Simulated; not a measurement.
# Dy4Pt4Si4, PBE: a self-consistent calculation at fixed positions

Program: an electronic-structure code (development build), plane waves with its own PAW datasets. The cell is disordered. It was generated, and needn't be a real material.

## Input

Lengths are in Å, energies in eV and positions fractional. Keys for the starting density, mixing and convergence are left out.

```yaml
crystal:
  lattice:
    - [6.223872, -0.730546, 0.841534]
    - [0.177081, 6.887601, 0.655191]
    - [0.561795, -0.212752, 5.234815]
  atoms:
    - { symbol: Dy, position: [0.332924, 0.131122, 0.102221] }
    - { symbol: Dy, position: [0.551857, 0.564598, 0.236985] }
    - { symbol: Dy, position: [0.087125, 0.053609, 0.680881] }
    - { symbol: Dy, position: [0.435725, 0.776922, 0.755607] }
    - { symbol: Pt, position: [0.939742, 0.423745, 0.788667] }
    - { symbol: Pt, position: [0.140601, 0.707728, 0.425042] }
    - { symbol: Pt, position: [0.98861, 0.718418, 0.030146] }
    - { symbol: Pt, position: [0.906932, 0.253331, 0.231618] }
    - { symbol: Si, position: [0.823312, 0.880128, 0.416255] }
    - { symbol: Si, position: [0.694629, 0.132225, 0.744417] }
    - { symbol: Si, position: [0.570603, 0.4217, 0.772148] }
    - { symbol: Si, position: [0.494079, 0.218225, 0.496281] }
kpoints:
  mp_grid: { grid: [3, 3, 4], shift: [0.0, 0.5, 0.0] }
magnetization:
  spin_polarized: false
scf:
  occupations: { method: fermi_dirac }
  lower_state_search: "off"
hamiltonian:
  pseudopotentials: { kind: paw }
  xc: pbe
basis:
  ecutwfc: 420
```

## Result

- Free energy: -95043.7767 eV per cell, -7920.3147 eV per atom (its zero depends on the PAW datasets)
- Energy extrapolated to zero smearing: -95042.4228 eV per cell
- Valence electrons: 168
- k-points at the start of the run: 19
- Spin: not polarised

Electrons near each atom are the smooth valence density's integral over a sphere (radii in Å: Dy 1.40, Pt 1.40, Si 1.40). The spheres may overlap, only waves up to 11 Å⁻¹ are summed, and the values aren't ionic charges.

| Atom | Electrons |
|---|---|
| Dy 1 | 18.25 |
| Dy 2 | 18.17 |
| Dy 3 | 18.35 |
| Dy 4 | 18.22 |
| Pt 5 | 17.26 |
| Pt 6 | 17.18 |
| Pt 7 | 17.24 |
| Pt 8 | 17.03 |
| Si 9 | 3.64 |
| Si 10 | 4.15 |
| Si 11 | 4.11 |
| Si 12 | 4.08 |

Long-wave Fourier components of the smooth valence density, as its integral over the cell times exp(-iG·r), in electrons:

| h k l | d, Å | Re | Im |
|---|---|---|---|
| 0 1 0 | 6.879 | -4.22 | 8.73 |
| 1 0 0 | 6.108 | 21.8 | -15.5 |
| 0 0 1 | 5.097 | 10.3 | -0.91 |
| 1 -1 0 | 4.796 | -8.76 | -13.6 |
| 1 0 1 | 4.499 | 4.17 | 12.4 |
| 1 1 0 | 4.369 | 14.8 | -32.4 |
| 0 1 1 | 4.257 | -10.3 | 6.17 |
| 0 1 -1 | 3.951 | 3.90 | -19.5 |
| 1 -1 1 | 3.766 | -8.72 | -27.6 |
| 1 1 1 | 3.765 | -6.78 | -8.47 |
| 1 0 -1 | 3.510 | -8.20 | -4.33 |
| 0 2 0 | 3.440 | -21.3 | -27.6 |
| 1 -1 -1 | 3.272 | 12.8 | -1.90 |
| 1 -2 0 | 3.125 | 11.6 | 0.55 |

This state isn't known to be the ground state.
